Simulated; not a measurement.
# S8Si4Mg4, a composed functional: a self-consistent calculation at fixed positions

Program: an electronic-structure code (development build), plane waves with its own PAW datasets. The cell is a known structure type with other elements put in, at an estimated volume. It was generated, and needn't be a real material.

## Input

Lengths are in Å, energies in eV and positions fractional. Keys for the starting density, mixing and convergence are left out.

```yaml
crystal:
  lattice:
    - [6.117947, 0.0, 0.0]
    - [0.0, 7.508941, 0.0]
    - [0.0, 0.0, 5.785085]
  atoms:
    - { symbol: S, position: [0.04855, 0.09562, 0.3472] }
    - { symbol: S, position: [0.95145, 0.90438, 0.8472] }
    - { symbol: S, position: [0.45145, 0.59562, 0.8472] }
    - { symbol: S, position: [0.54855, 0.40438, 0.3472] }
    - { symbol: S, position: [0.10859, 0.65527, 0.4102] }
    - { symbol: S, position: [0.89141, 0.34473, 0.9102] }
    - { symbol: S, position: [0.39141, 0.15527, 0.9102] }
    - { symbol: S, position: [0.60859, 0.84473, 0.4102] }
    - { symbol: Si, position: [0.0693, 0.1249, 0.0] }
    - { symbol: Si, position: [0.9307, 0.8751, 0.5] }
    - { symbol: Si, position: [0.4307, 0.6249, 0.5] }
    - { symbol: Si, position: [0.5693, 0.3751, 0.0] }
    - { symbol: Mg, position: [0.08448, 0.62255, 0.9866] }
    - { symbol: Mg, position: [0.91552, 0.37745, 0.4866] }
    - { symbol: Mg, position: [0.41552, 0.12255, 0.4866] }
    - { symbol: Mg, position: [0.58448, 0.87745, 0.9866] }
kpoints:
  mp_grid: { grid: [3, 3, 3], shift: [0.0, 0.0, 0.0] }
magnetization:
  spin_polarized: false
scf:
  occupations: { method: fermi_dirac }
  lower_state_search: "off"
hamiltonian:
  pseudopotentials: { kind: paw }
  xc: { exchange: { rpbe: 0.35, slater: 0.65 }, correlation: vwn5 }
basis:
  ecutwfc: 420
```

## Result

- Free energy: -17258.6008 eV per cell, -1078.6625 eV per atom (its zero depends on the PAW datasets)
- Energy extrapolated to zero smearing: -17258.4665 eV per cell
- Valence electrons: 104
- k-points at the start of the run: 8
- Spin: not polarised

Electrons near each atom are the smooth valence density's integral over a sphere (radii in Å: S 1.32, Si 1.40, Mg 1.40). The spheres may overlap, only waves up to 11 Å⁻¹ are summed, and the values aren't ionic charges.

| Atom | Electrons |
|---|---|
| S 1 | 5.92 |
| S 2 | 5.92 |
| S 3 | 5.92 |
| S 4 | 5.92 |
| S 5 | 5.84 |
| S 6 | 5.84 |
| S 7 | 5.84 |
| S 8 | 5.84 |
| Si 9 | 4.78 |
| Si 10 | 4.78 |
| Si 11 | 4.78 |
| Si 12 | 4.78 |
| Mg 13 | 9.19 |
| Mg 14 | 9.19 |
| Mg 15 | 9.19 |
| Mg 16 | 9.19 |

Long-wave Fourier components of the smooth valence density, as its integral over the cell times exp(-iG·r), in electrons:

| h k l | d, Å | Re | Im |
|---|---|---|---|
| 1 1 0 | 4.743 | -8.54 | 0.00 |
| 1 -1 0 | 4.743 | -8.54 | 0.00 |
| 0 1 1 | 4.583 | -2.30 | 10.2 |
| 0 1 -1 | 4.583 | 2.30 | 10.2 |
| 0 2 0 | 3.755 | 0.74 | 0.00 |
| 1 1 1 | 3.668 | -1.12 | 6.97 |
| 1 1 -1 | 3.668 | 1.12 | 6.97 |
| 1 -1 1 | 3.668 | -1.12 | 6.97 |
| 1 -1 -1 | 3.668 | 1.12 | 6.97 |
| 1 2 0 | 3.200 | -27.0 | 0.00 |
| 1 -2 0 | 3.200 | 27.0 | 0.00 |
| 2 0 0 | 3.059 | 27.9 | 0.00 |
| 0 0 2 | 2.893 | 32.1 | 23.0 |
| 2 1 0 | 2.833 | 19.4 | 0.00 |

This state isn't known to be the ground state.
